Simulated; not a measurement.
# Pd2Eu, PBE: a self-consistent calculation at fixed positions

Program: an electronic-structure code (development build), plane waves with its own PAW datasets. The cell is strained, with displaced atoms. It was generated, and needn't be a real material.

## Input

Lengths are in Å, energies in eV and positions fractional. Keys for the starting density, mixing and convergence are left out.

```yaml
crystal:
  lattice:
    - [-0.010159, 4.131233, -0.005119]
    - [4.110971, -0.010159, 0.013422]
    - [2.03477, 2.066501, -4.791608]
  atoms:
    - { symbol: Pd, position: [0.769004, 0.264488, 0.485279] }
    - { symbol: Pd, position: [0.187503, 0.713502, 0.529084] }
    - { symbol: Eu, position: [0.952308, 0.026086, 0.000291] }
kpoints:
  mp_grid: { grid: [5, 5, 4], shift: [0.0, 0.0, 0.0] }
magnetization:
  spin_polarized: true
scf:
  occupations: { method: tetrahedron }
hamiltonian:
  pseudopotentials: { kind: paw }
  xc: pbe
basis:
  ecutwfc: 420
```

## Result

- Free energy: -22712.9677 eV per cell, -7570.9892 eV per atom (its zero depends on the PAW datasets)
- Valence electrons: 53
- k-points at the start of the run: 51
- Spin: collinear
- Total spin moment of the cell: about 6.9 μB

Electrons near each atom are the smooth valence density's integral over a sphere (radii in Å: Pd 1.40, Eu 1.40). The spheres may overlap, only waves up to 11 Å⁻¹ are summed, and the values aren't ionic charges. The spin moments are the program's own, from other spheres that don't overlap.

| Atom | Electrons | Spin moment, μB |
|---|---|---|
| Pd 1 | 17.15 | -0.05 |
| Pd 2 | 17.15 | -0.05 |
| Eu 3 | 14.76 | 6.70 |

Long-wave Fourier components of the smooth valence density, as its integral over the cell times exp(-iG·r), in electrons:

| h k l | d, Å | Re | Im |
|---|---|---|---|
| 0 0 1 | 4.796 | -16.9 | 1.34 |
| 1 0 1 | 3.798 | 7.85 | 3.09 |
| 1 0 0 | 3.791 | 17.9 | 4.35 |
| 0 1 0 | 3.787 | 7.01 | -2.18 |
| 0 1 1 | 3.770 | 11.9 | -1.88 |
| 1 -1 0 | 2.921 | -14.1 | 2.77 |
| 1 1 1 | 2.907 | -12.1 | -2.23 |
| 0 1 -1 | 2.532 | 13.9 | -0.64 |
| 1 0 2 | 2.531 | 7.49 | 2.37 |
| 1 0 -1 | 2.525 | 0.35 | 1.06 |
| 0 1 2 | 2.516 | 10.3 | -1.40 |
| 1 -1 1 | 2.502 | 27.0 | 4.07 |
| 1 1 0 | 2.489 | 25.6 | 4.77 |
| 1 -1 -1 | 2.488 | 26.2 | 5.80 |

This state isn't known to be the ground state.
